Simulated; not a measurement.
# Cd4Tb2, LDA +U: a self-consistent calculation at fixed positions

Program: an electronic-structure code (development build), plane waves with its own PAW datasets. The cell is a known structure type with other elements put in, at an estimated volume. It was generated, and needn't be a real material.

## Input

Lengths are in Å, energies in eV and positions fractional. Keys for the starting density, mixing and convergence are left out.

```yaml
crystal:
  lattice:
    - [0.0, 4.132611, 4.132611]
    - [4.132611, 0.0, 4.132611]
    - [4.132611, 4.132611, 0.0]
  atoms:
    - { symbol: Cd, position: [0.625, 0.625, 0.625] }
    - { symbol: Cd, position: [0.125, 0.625, 0.625] }
    - { symbol: Cd, position: [0.625, 0.625, 0.125] }
    - { symbol: Cd, position: [0.625, 0.125, 0.625] }
    - { symbol: Tb, position: [0.0, 0.0, 0.0] }
    - { symbol: Tb, position: [0.25, 0.25, 0.25] }
kpoints:
  mp_grid: { grid: [4, 4, 4], shift: [0.0, 0.0, 0.0] }
magnetization:
  spin_polarized: false
scf:
  occupations: { method: methfessel_paxton, width: 0.2537 }
hamiltonian:
  pseudopotentials: { kind: paw }
  xc: lda
  hubbard:
    projectors: all-electron-ortho-atomic
    sites: [{ species: Tb, l: f, u_eff: 5.99 }]
basis:
  ecutwfc: 420
```

## Result

- Free energy: -51925.9714 eV per cell, -8654.3286 eV per atom (its zero depends on the PAW datasets)
- Energy extrapolated to zero smearing: -51925.9562 eV per cell
- Valence electrons: 118
- k-points at the start of the run: 36 (the crystal's symmetry wasn't imposed)
- Spin: not polarised

Electrons near each atom are the smooth valence density's integral over a sphere (radii in Å: Cd 1.40, Tb 1.40). The spheres may overlap, only waves up to 11 Å⁻¹ are summed, and the values aren't ionic charges.

| Atom | Electrons |
|---|---|
| Cd 1 | 18.88 |
| Cd 2 | 18.87 |
| Cd 3 | 18.88 |
| Cd 4 | 18.87 |
| Tb 5 | 16.77 |
| Tb 6 | 16.77 |

Eigenvalues of the Hubbard occupation matrices (for one spin):

- Tb 5 4f: 0.00 0.00 0.24 1.00 1.00 1.00 1.00
- Tb 6 4f: 0.00 0.00 0.24 1.00 1.00 1.00 1.00

Long-wave Fourier components of the smooth valence density, as its integral over the cell times exp(-iG·r), in electrons:

| h k l | d, Å | Re | Im |
|---|---|---|---|
| 0 0 1 | 4.772 | -8.76 | 8.76 |
| 0 1 0 | 4.772 | -8.75 | 8.75 |
| 1 0 0 | 4.772 | -8.75 | 8.75 |
| 1 1 1 | 4.772 | -8.76 | -8.76 |
| 0 1 -1 | 2.922 | 22.6 | 0.00 |
| 1 0 -1 | 2.922 | 22.6 | 0.00 |
| 1 1 2 | 2.922 | 22.6 | 0.00 |
| 1 2 1 | 2.922 | 22.6 | 0.00 |
| 1 -1 0 | 2.922 | 22.6 | 0.00 |
| 2 1 1 | 2.922 | 22.6 | 0.00 |
| 0 1 2 | 2.492 | 26.3 | 26.3 |
| 0 2 1 | 2.492 | 26.4 | 26.3 |
| 1 0 2 | 2.492 | 26.3 | 26.3 |
| 1 1 -1 | 2.492 | 26.3 | -26.3 |

This state isn't known to be the ground state.
